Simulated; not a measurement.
# SrBi2O6, a composed functional: a self-consistent calculation at fixed positions

Program: an electronic-structure code (development build), plane waves with its own PAW datasets. The cell is strained, with displaced atoms. It was generated, and needn't be a real material.

## Input

Lengths are in Å, energies in eV and positions fractional. Keys for the starting density, mixing and convergence are left out.

```yaml
crystal:
  lattice:
    - [2.790868, 4.831826, 0.014003]
    - [-2.795192, 4.834323, -0.064346]
    - [0.075512, -0.028013, 5.236597]
  atoms:
    - { symbol: Sr, position: [0.032701, 0.931339, 0.971176] }
    - { symbol: Bi, position: [0.305481, 0.327221, 0.502043] }
    - { symbol: Bi, position: [0.685917, 0.625373, 0.510584] }
    - { symbol: O, position: [0.62365, 0.383659, 0.251019] }
    - { symbol: O, position: [0.98784, 0.628297, 0.271922] }
    - { symbol: O, position: [0.372045, 0.035397, 0.264133] }
    - { symbol: O, position: [0.984595, 0.337855, 0.762846] }
    - { symbol: O, position: [0.34764, 0.67783, 0.72985] }
    - { symbol: O, position: [0.637038, 0.980835, 0.716001] }
kpoints:
  mp_grid: { grid: [2, 2, 2], shift: [0, 0, 0] }
magnetization:
  spin_polarized: false
scf:
  occupations: { method: fermi_dirac }
hamiltonian:
  pseudopotentials: { kind: paw }
  xc:
    exchange: pbe
    correlation: pbe
    exx: { coeff: 0.275, omega: 0.109 }
basis:
  ecutwfc: 420
```

## Result

The hybrid ran on the mesh above. Its free energy and density were then corrected to a 4×4×4 mesh, by adding the change that a PBE run showed between the two meshes.

- Free energy: -31745.2871 eV per cell, -3527.2541 eV per atom (its zero depends on the PAW datasets)
- Valence electrons: 76
- k-points at the start of the run: 8
- Spin: not polarised

Electrons near each atom are the smooth valence density's integral over a sphere (radii in Å: Sr 1.40, Bi 1.40, O 0.95). The spheres may overlap, only waves up to 11 Å⁻¹ are summed, and the values aren't ionic charges.

| Atom | Electrons |
|---|---|
| Sr 1 | 8.27 |
| Bi 2 | 13.00 |
| Bi 3 | 13.05 |
| O 4 | 5.60 |
| O 5 | 5.68 |
| O 6 | 5.70 |
| O 7 | 5.62 |
| O 8 | 5.72 |
| O 9 | 5.64 |

Long-wave Fourier components of the smooth valence density, as its integral over the cell times exp(-iG·r), in electrons:

| h k l | d, Å | Re | Im |
|---|---|---|---|
| 0 0 1 | 5.235 | -18.4 | 2.05 |
| 0 1 0 | 4.837 | -8.83 | 0.99 |
| 1 0 0 | 4.834 | -4.78 | -1.12 |
| 1 1 0 | 4.833 | -8.98 | -2.20 |
| 0 1 -1 | 3.607 | 17.2 | -0.28 |
| 1 0 1 | 3.586 | 13.0 | 0.77 |
| 1 1 -1 | 3.570 | 13.1 | -0.97 |
| 1 1 1 | 3.533 | 18.0 | 4.31 |
| 1 0 -1 | 3.518 | 13.0 | -2.58 |
| 0 1 1 | 3.501 | 12.0 | 5.15 |
| 1 -1 0 | 2.792 | 5.52 | -4.69 |
| 1 2 0 | 2.792 | 2.72 | 9.04 |
| 2 1 0 | 2.790 | 7.92 | 1.52 |
| 0 0 2 | 2.617 | -6.52 | 0.15 |

This state isn't known to be the ground state.
